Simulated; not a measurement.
# Nd2Pd4Al6, PBE: a self-consistent calculation at fixed positions

Program: an electronic-structure code (development build), plane waves with its own PAW datasets. The cell is a known structure type with other elements put in, at an estimated volume. It was generated, and needn't be a real material.

## Input

Lengths are in Å, energies in eV and positions fractional. Keys for the starting density, mixing and convergence are left out.

```yaml
crystal:
  lattice:
    - [5.4906716, 0.0, 4.27053387]
    - [-2.7453358, 4.75506574, 0.0]
    - [5.4906716, 0.0, -4.27053387]
  atoms:
    - { symbol: Nd, position: [0.0, 0.0, 0.0], spin: 3.0 }
    - { symbol: Nd, position: [0.5, 0.0, 0.5], spin: -3.0 }
    - { symbol: Pd, position: [0.16665, 0.6667, 0.16665], spin: 1.0 }
    - { symbol: Pd, position: [0.66665, 0.6667, 0.66665], spin: -1.0 }
    - { symbol: Pd, position: [0.3333, 0.3333, 0.3333], spin: 1.0 }
    - { symbol: Pd, position: [0.8333, 0.3333, 0.8333], spin: -1.0 }
    - { symbol: Al, position: [0.0, 0.0, 0.5], spin: 0.0 }
    - { symbol: Al, position: [0.5, 0.0, 0.0], spin: 0.0 }
    - { symbol: Al, position: [0.0, 0.5, 0.5], spin: 0.0 }
    - { symbol: Al, position: [0.5, 0.5, 0.0], spin: 0.0 }
    - { symbol: Al, position: [0.25, 0.5, 0.75], spin: 0.0 }
    - { symbol: Al, position: [0.75, 0.5, 0.25], spin: 0.0 }
kpoints:
  mp_grid: { grid: [3, 4, 3], shift: [0.5, 0.0, 0.5] }
magnetization:
  spin_polarized: true
scf:
  occupations: { method: cold, width: 0.01 }
hamiltonian:
  pseudopotentials: { kind: paw }
  xc: pbe
basis:
  ecutwfc: 420
```

## Result

- Free energy: -45787.8858 eV per cell, -3815.6571 eV per atom (its zero depends on the PAW datasets)
- Energy extrapolated to zero smearing: -45787.8857 eV per cell
- Valence electrons: 118
- k-points at the start of the run: 19 (the crystal's symmetry wasn't imposed)
- Spin: collinear
- Total spin moment of the cell: about 0.0 μB

Electrons near each atom are the smooth valence density's integral over a sphere (radii in Å: Nd 1.40, Pd 1.40, Al 1.40). The spheres may overlap, only waves up to 11 Å⁻¹ are summed, and the values aren't ionic charges. The spin moments are the program's own, from other spheres that don't overlap.

| Atom | Electrons | Spin moment, μB |
|---|---|---|
| Nd 1 | 11.50 | 3.25 |
| Nd 2 | 11.50 | -3.25 |
| Pd 3 | 17.41 | 0.00 |
| Pd 4 | 17.41 | 0.00 |
| Pd 5 | 17.41 | 0.00 |
| Pd 6 | 17.41 | 0.00 |
| Al 7 | 2.22 | 0.00 |
| Al 8 | 2.22 | 0.00 |
| Al 9 | 2.22 | 0.00 |
| Al 10 | 2.22 | 0.00 |
| Al 11 | 2.22 | 0.00 |
| Al 12 | 2.22 | 0.00 |

Long-wave Fourier components of the smooth valence density, as its integral over the cell times exp(-iG·r), in electrons:

| h k l | d, Å | Re | Im |
|---|---|---|---|
| 0 1 0 | 4.755 | -13.2 | 0.00 |
| 1 -1 1 | 4.755 | -13.2 | -0.01 |
| 1 0 1 | 4.755 | -13.2 | -0.01 |
| 1 0 -1 | 4.271 | 68.1 | 0.00 |
| 1 1 -1 | 3.177 | -9.03 | 0.00 |
| 1 -1 -1 | 3.177 | -9.04 | 0.00 |
| 0 0 2 | 3.177 | -9.05 | -0.01 |
| 0 1 -2 | 3.177 | -9.06 | 0.01 |
| 2 0 0 | 3.177 | -9.06 | -0.01 |
| 2 -1 0 | 3.177 | -9.07 | -0.01 |
| 1 1 1 | 2.745 | 54.0 | 0.01 |
| 1 -2 1 | 2.745 | 54.0 | 0.01 |
| 2 -1 2 | 2.745 | 54.0 | 0.03 |
| 0 2 0 | 2.377 | -9.12 | 0.00 |

This state isn't known to be the ground state. An open f shell has many self-consistent states, and a run often ends in a higher one.
